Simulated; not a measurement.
# UO2, PBE +U with spin-orbit coupling: a self-consistent calculation at fixed positions

Program: an electronic-structure code (development build), plane waves with its own PAW datasets. The cell is a known structure type with other elements put in, at an estimated volume. It was generated, and needn't be a real material.

## Input

Lengths are in Å, energies in eV and positions fractional. Keys for the starting density, mixing and convergence are left out.

```yaml
crystal:
  lattice:
    - [0.0, 2.7778821, 2.7778821]
    - [2.7778821, 0.0, 2.7778821]
    - [2.7778821, 2.7778821, 0.0]
  atoms:
    - { symbol: U, position: [0.0, 0.0, 0.0] }
    - { symbol: O, position: [0.25, 0.25, 0.25] }
    - { symbol: O, position: [0.75, 0.75, 0.75] }
kpoints:
  mp_grid: { grid: [6, 6, 6], shift: [0.0, 0.0, 0.0] }
magnetization:
  noncollinear: true
  spin_orbit: true
scf:
  occupations: { method: fermi_dirac, width: 0.0241 }
hamiltonian:
  pseudopotentials: { kind: paw_fr }
  xc: pbe
  hubbard:
    projectors: all-electron-ortho-atomic
    sites: [{ species: U, l: f, u_eff: 7.39 }]
    double_counting: amf
basis:
  ecutwfc: 420
```

## Result

- Free energy: -15319.9293 eV per cell, -5106.6431 eV per atom (its zero depends on the PAW datasets)
- Energy extrapolated to zero smearing: -15319.9293 eV per cell
- Valence electrons: 26
- k-points at the start of the run: 112 (the crystal's symmetry wasn't imposed)
- Spin: spinor wavefunctions, with every site's spin moment under 0.01 μB

Electrons near each atom are the smooth valence density's integral over a sphere (radii in Å: U 1.40, O 0.95). The spheres may overlap, only waves up to 11 Å⁻¹ are summed, and the values aren't ionic charges.

| Atom | Electrons |
|---|---|
| U 1 | 10.80 |
| O 2 | 5.72 |
| O 3 | 5.72 |

Eigenvalues of the Hubbard occupation matrices (spin and orbital together):

- U 1 5f: 0.04 0.04 0.04 0.04 0.04 0.04 0.04 0.04 0.06 0.06 0.14 0.14 1.00 1.00

Long-wave Fourier components of the smooth valence density, as the integral over the cell of the density times exp(-iG·r), in electrons:

| h k l | d, Å | Re | Im |
|---|---|---|---|
| 1 1 1 | 3.208 | 6.12 | 0.00 |
| 0 0 1 | 3.208 | 6.13 | 0.00 |
| 0 1 0 | 3.208 | 6.12 | 0.00 |
| 1 0 0 | 3.208 | 6.12 | 0.00 |
| 0 1 1 | 2.778 | -3.81 | 0.00 |
| 1 0 1 | 2.778 | -3.81 | 0.00 |
| 1 1 0 | 2.778 | -3.81 | 0.00 |
| 1 1 2 | 1.964 | 7.88 | 0.00 |
| 1 2 1 | 1.964 | 7.90 | 0.00 |
| 1 -1 0 | 1.964 | 7.90 | 0.00 |
| 2 1 1 | 1.964 | 7.90 | 0.00 |
| 0 1 -1 | 1.964 | 7.88 | 0.00 |
| 1 0 -1 | 1.964 | 7.88 | 0.00 |
| 1 -1 1 | 1.675 | 0.89 | 0.00 |

A later search on this cell and these settings reached a state 220 meV per atom lower, so the state above isn't the ground state. An open f shell has many self-consistent states, and a run often ends in a higher one.
